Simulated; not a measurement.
# Ca2Mo2O8, PBE: a self-consistent calculation at fixed positions

Program: an electronic-structure code (development build), plane waves with its own PAW datasets. The cell is disordered. It was generated, and needn't be a real material.

## Input

Lengths are in Å, energies in eV and positions fractional. Keys for the starting density, mixing and convergence are left out.

```yaml
crystal:
  lattice:
    - [5.580272, 0.482847, 0.612961]
    - [-0.221288, 5.075829, -0.567608]
    - [0.087732, -0.645039, 6.362066]
  atoms:
    - { symbol: Ca, position: [0.748774, 0.428851, 0.488917] }
    - { symbol: Ca, position: [0.185694, 0.245218, 0.078782] }
    - { symbol: Mo, position: [0.292889, 0.777548, 0.407662] }
    - { symbol: Mo, position: [0.793587, 0.863502, 0.90901] }
    - { symbol: O, position: [0.93059, 0.715994, 0.222104] }
    - { symbol: O, position: [0.405282, 0.75604, 0.763772] }
    - { symbol: O, position: [0.543315, 0.175294, 0.769965] }
    - { symbol: O, position: [0.543962, 0.071309, 0.238939] }
    - { symbol: O, position: [0.505149, 0.52653, 0.9301] }
    - { symbol: O, position: [0.123367, 0.559644, 0.694762] }
    - { symbol: O, position: [0.053744, 0.111667, 0.692278] }
    - { symbol: O, position: [0.832978, 0.363507, 0.87229] }
kpoints:
  mp_grid: { grid: [3, 4, 3], shift: [0.0, 0.0, 0.5] }
magnetization:
  spin_polarized: false
scf:
  occupations: { method: fermi_dirac }
  lower_state_search: "off"
hamiltonian:
  pseudopotentials: { kind: paw }
  xc: pbe
basis:
  ecutwfc: 420
```

## Result

- Free energy: -18066.7529 eV per cell, -1505.5627 eV per atom (its zero depends on the PAW datasets)
- Energy extrapolated to zero smearing: -18066.5191 eV per cell
- Valence electrons: 96
- k-points at the start of the run: 19
- Spin: not polarised

Electrons near each atom are the smooth valence density's integral over a sphere (radii in Å: Ca 1.40, Mo 1.40, O 0.95). The spheres may overlap, only waves up to 11 Å⁻¹ are summed, and the values aren't ionic charges.

| Atom | Electrons |
|---|---|
| Ca 1 | 8.35 |
| Ca 2 | 8.38 |
| Mo 3 | 12.00 |
| Mo 4 | 11.97 |
| O 5 | 5.42 |
| O 6 | 5.34 |
| O 7 | 5.35 |
| O 8 | 5.46 |
| O 9 | 5.35 |
| O 10 | 5.37 |
| O 11 | 5.38 |
| O 12 | 5.36 |

Long-wave Fourier components of the smooth valence density, as its integral over the cell times exp(-iG·r), in electrons:

| h k l | d, Å | Re | Im |
|---|---|---|---|
| 0 0 1 | 6.204 | 6.64 | 12.3 |
| 1 0 0 | 5.590 | -0.67 | 2.07 |
| 0 1 0 | 4.989 | -0.98 | 6.76 |
| 1 0 1 | 4.431 | -5.66 | 9.58 |
| 0 1 -1 | 4.377 | 0.58 | -2.40 |
| 1 0 -1 | 3.921 | 6.15 | 7.88 |
| 1 1 0 | 3.829 | 1.79 | -2.12 |
| 1 -1 0 | 3.623 | -7.33 | -0.93 |
| 0 1 1 | 3.533 | 7.19 | -8.60 |
| 1 -1 1 | 3.511 | 12.1 | 10.7 |
| 1 1 -1 | 3.385 | -16.0 | 2.20 |
| 1 1 1 | 3.145 | -10.3 | 15.6 |
| 0 0 2 | 3.102 | -6.35 | 11.8 |
| 0 1 -2 | 2.934 | 3.57 | -0.99 |

This state isn't known to be the ground state.
